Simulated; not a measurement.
# AgBiSe2, a composed functional: a self-consistent calculation at fixed positions

Program: an electronic-structure code (development build), plane waves with its own PAW datasets. The cell is strained, with displaced atoms. It was generated, and needn't be a real material.

## Input

Lengths are in Å, energies in eV and positions fractional. Keys for the starting density, mixing and convergence are left out.

```yaml
crystal:
  lattice:
    - [1.240798, -3.996169, 5.7e-05]
    - [6.4e-05, 2.190795, -3.565041]
    - [5.814255, 3.996178, -0.000179]
  atoms:
    - { symbol: Ag, position: [0.986972, 0.984472, 0.980348] }
    - { symbol: Bi, position: [0.522927, 0.465241, 0.485342] }
    - { symbol: Se, position: [0.186208, 0.678209, 0.781362] }
    - { symbol: Se, position: [0.737366, 0.190297, 0.231692] }
kpoints:
  mp_grid: { grid: [3, 3, 2], shift: [0, 0, 0] }
magnetization:
  spin_polarized: false
scf:
  occupations: { method: fermi_dirac }
hamiltonian:
  pseudopotentials: { kind: paw }
  xc:
    exchange: pbe
    correlation: pbe
    exx: [{ coeff: 0.208, omega: 0.606 }, { coeff: 0.1 }]
basis:
  ecutwfc: 420
```

## Result

The hybrid ran on the mesh above. Its free energy and density were then corrected to a 5×5×3 mesh, by adding the change that a PBE run showed between the two meshes.

- Free energy: -30932.6239 eV per cell, -7733.1560 eV per atom (its zero depends on the PAW datasets)
- Valence electrons: 66
- k-points at the start of the run: 10
- Spin: not polarised

Electrons near each atom are the smooth valence density's integral over a sphere (radii in Å: Ag 1.40, Bi 1.40, Se 1.40). The spheres may overlap, only waves up to 11 Å⁻¹ are summed, and the values aren't ionic charges.

| Atom | Electrons |
|---|---|
| Ag 1 | 17.99 |
| Bi 2 | 12.60 |
| Se 3 | 15.01 |
| Se 4 | 14.97 |

Long-wave Fourier components of the smooth valence density, as the integral over the cell of the density times exp(-iG·r), in electrons:

| h k l | d, Å | Re | Im |
|---|---|---|---|
| 0 0 1 | 6.628 | 9.04 | 0.81 |
| 1 -1 -1 | 3.565 | -0.86 | 2.92 |
| 1 0 0 | 3.565 | 8.72 | 3.33 |
| 0 1 0 | 3.565 | 4.25 | -1.01 |
| 0 1 1 | 3.405 | 0.07 | -2.78 |
| 1 -1 0 | 3.405 | -0.96 | 0.66 |
| 1 0 -1 | 3.405 | 0.88 | -8.84 |
| 0 0 2 | 3.314 | -0.40 | 6.72 |
| 1 -1 -2 | 2.928 | 37.9 | -8.97 |
| 1 0 1 | 2.928 | 40.7 | 6.39 |
| 0 1 -1 | 2.928 | 38.9 | 9.85 |
| 0 1 2 | 2.679 | -0.51 | -0.56 |
| 1 0 -2 | 2.679 | -3.72 | -2.59 |
| 1 -1 1 | 2.679 | 4.28 | 3.22 |

This state isn't known to be the ground state.
